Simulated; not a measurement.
# Pd5ZnSe, PBE: a self-consistent calculation at fixed positions

Program: an electronic-structure code (development build), plane waves with its own PAW datasets. The cell is strained, with displaced atoms. It was generated, and needn't be a real material.

## Input

Lengths are in Å, energies in eV and positions fractional. Keys for the starting density, mixing and convergence are left out.

```yaml
crystal:
  lattice:
    - [3.925877, -0.041686, -0.015349]
    - [-0.041686, 3.931526, 0.06805]
    - [-0.026959, 0.11952, 7.191746]
  atoms:
    - { symbol: Pd, position: [0.551841, 0.995713, 0.761389] }
    - { symbol: Pd, position: [0.991486, 0.543529, 0.667477] }
    - { symbol: Pd, position: [0.51845, 0.920899, 0.345246] }
    - { symbol: Pd, position: [0.929339, 0.472094, 0.307467] }
    - { symbol: Pd, position: [0.986249, 0.955965, 0.009359] }
    - { symbol: Zn, position: [0.4829, 0.51836, 0.000121] }
    - { symbol: Se, position: [0.051335, 0.009447, 0.516407] }
kpoints:
  mp_grid: { grid: [5, 5, 3], shift: [0.0, 0.5, 0.0] }
magnetization:
  spin_polarized: true
  magnetic_field: -106.79
scf:
  occupations: { method: fermi_dirac, width: 0.0121 }
hamiltonian:
  pseudopotentials: { kind: paw }
  xc: pbe
basis:
  ecutwfc: 420
```

## Result

- Free energy: -43651.8371 eV per cell, -6235.9767 eV per atom (its zero depends on the PAW datasets)
- Energy extrapolated to zero smearing: -43651.8366 eV per cell
- Valence electrons: 118
- k-points at the start of the run: 38
- Spin: collinear, with every site's spin moment under 0.01 μB

Electrons near each atom are the smooth valence density's integral over a sphere (radii in Å: Pd 1.40, Zn 1.40, Se 1.40). The spheres may overlap, only waves up to 11 Å⁻¹ are summed, and the values aren't ionic charges.

| Atom | Electrons |
|---|---|
| Pd 1 | 17.48 |
| Pd 2 | 17.73 |
| Pd 3 | 17.56 |
| Pd 4 | 17.51 |
| Pd 5 | 17.28 |
| Zn 6 | 11.23 |
| Se 7 | 16.06 |

Long-wave Fourier components of the smooth valence density, as its integral over the cell times exp(-iG·r), in electrons:

| h k l | d, Å | Re | Im |
|---|---|---|---|
| 0 0 1 | 7.189 | -9.15 | 2.26 |
| 0 1 0 | 3.929 | 15.2 | 12.5 |
| 1 0 0 | 3.925 | 15.5 | 8.93 |
| 0 0 2 | 3.594 | -0.39 | 7.52 |
| 0 1 1 | 3.498 | -3.20 | 6.02 |
| 1 0 -1 | 3.455 | -13.5 | 1.96 |
| 1 0 1 | 3.435 | -9.19 | 0.06 |
| 0 1 -1 | 3.400 | -2.87 | -4.13 |
| 1 -1 0 | 2.807 | -11.7 | 0.67 |
| 1 1 0 | 2.748 | -12.2 | -4.74 |
| 0 1 2 | 2.698 | 10.4 | 9.91 |
| 1 0 -2 | 2.660 | 17.7 | 6.60 |
| 1 0 2 | 2.641 | 8.36 | -27.3 |
| 1 -1 -1 | 2.641 | 19.0 | 3.34 |

This state isn't known to be the ground state.
